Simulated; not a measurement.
# La3Ni2S6, a composed functional: a self-consistent calculation at fixed positions

Program: an electronic-structure code (development build), plane waves with its own PAW datasets. The cell is a slab in vacuum. It was generated, and needn't be a real material.

## Input

Lengths are in Å, energies in eV and positions fractional. Keys for the starting density, mixing and convergence are left out.

```yaml
crystal:
  lattice:
    - [6.473865, 0.0, 0.0]
    - [3.417492, 11.043006, 0.0]
    - [0.0, 0.0, 19.18716565]
  atoms:
    - { symbol: La, position: [0.840107, 0.021839, 0.52624987] }
    - { symbol: La, position: [0.643813, 0.378513, 0.54713807] }
    - { symbol: La, position: [0.044854, 0.644425, 0.53517793] }
    - { symbol: Ni, position: [0.478198, 0.845568, 0.55699554] }
    - { symbol: Ni, position: [0.223533, 0.161275, 0.53634393] }
    - { symbol: S, position: [0.388856, 0.50923, 0.4468746] }
    - { symbol: S, position: [0.864928, 0.503563, 0.44870801] }
    - { symbol: S, position: [0.209952, 0.836558, 0.45613242] }
    - { symbol: S, position: [0.680553, 0.870894, 0.46714984] }
    - { symbol: S, position: [0.050899, 0.170679, 0.4458756] }
    - { symbol: S, position: [0.525812, 0.167199, 0.44300446] }
kpoints:
  mp_grid: { grid: [3, 2, 1], shift: [0.0, 0.5, 0.0] }
magnetization:
  spin_polarized: false
scf:
  occupations: { method: fermi_dirac }
  lower_state_search: "off"
hamiltonian:
  pseudopotentials: { kind: paw }
  xc:
    exchange: { pbe: { weight: 1.0, kappa: 0.633, mu: 0.2323 } }
    correlation: pbe
efield:
  axis: 3
  dipole_correction: true
basis:
  ecutwfc: 420
```

## Result

- Free energy: -35872.4599 eV per cell, -3261.1327 eV per atom (its zero depends on the PAW datasets)
- Energy extrapolated to zero smearing: -35872.2307 eV per cell
- Valence electrons: 105
- k-points at the start of the run: 3
- Spin: not polarised

Electrons near each atom are the smooth valence density's integral over a sphere (radii in Å: La 1.40, Ni 1.38, S 1.32). The spheres may overlap, only waves up to 11 Å⁻¹ are summed, and the values aren't ionic charges.

| Atom | Electrons |
|---|---|
| La 1 | 8.30 |
| La 2 | 8.14 |
| La 3 | 8.13 |
| Ni 4 | 17.18 |
| Ni 5 | 17.40 |
| S 6 | 5.12 |
| S 7 | 5.06 |
| S 8 | 5.03 |
| S 9 | 5.27 |
| S 10 | 5.22 |
| S 11 | 5.05 |

Long-wave Fourier components of the smooth valence density, as its integral over the cell times exp(-iG·r), in electrons:

| h k l | d, Å | Re | Im |
|---|---|---|---|
| 0 0 1 | 19.187 | -98.9 | 6.46 |
| 0 1 0 | 11.043 | 16.9 | -1.26 |
| 0 0 2 | 9.594 | 82.1 | -12.2 |
| 0 1 1 | 9.571 | -18.6 | 5.43 |
| 0 1 -1 | 9.571 | -14.1 | -2.73 |
| 0 1 2 | 7.242 | 18.4 | -9.34 |
| 0 1 -2 | 7.242 | 10.8 | 6.05 |
| 0 0 3 | 6.396 | -59.0 | 16.9 |
| 1 1 0 | 6.239 | -9.91 | -14.2 |
| 1 0 0 | 6.184 | -8.20 | -8.29 |
| 1 1 1 | 5.934 | 14.8 | 9.93 |
| 1 1 -1 | 5.934 | 4.30 | 16.4 |
| 1 0 1 | 5.886 | 8.83 | 4.25 |
| 1 0 -1 | 5.886 | 5.57 | 11.8 |

This state isn't known to be the ground state.
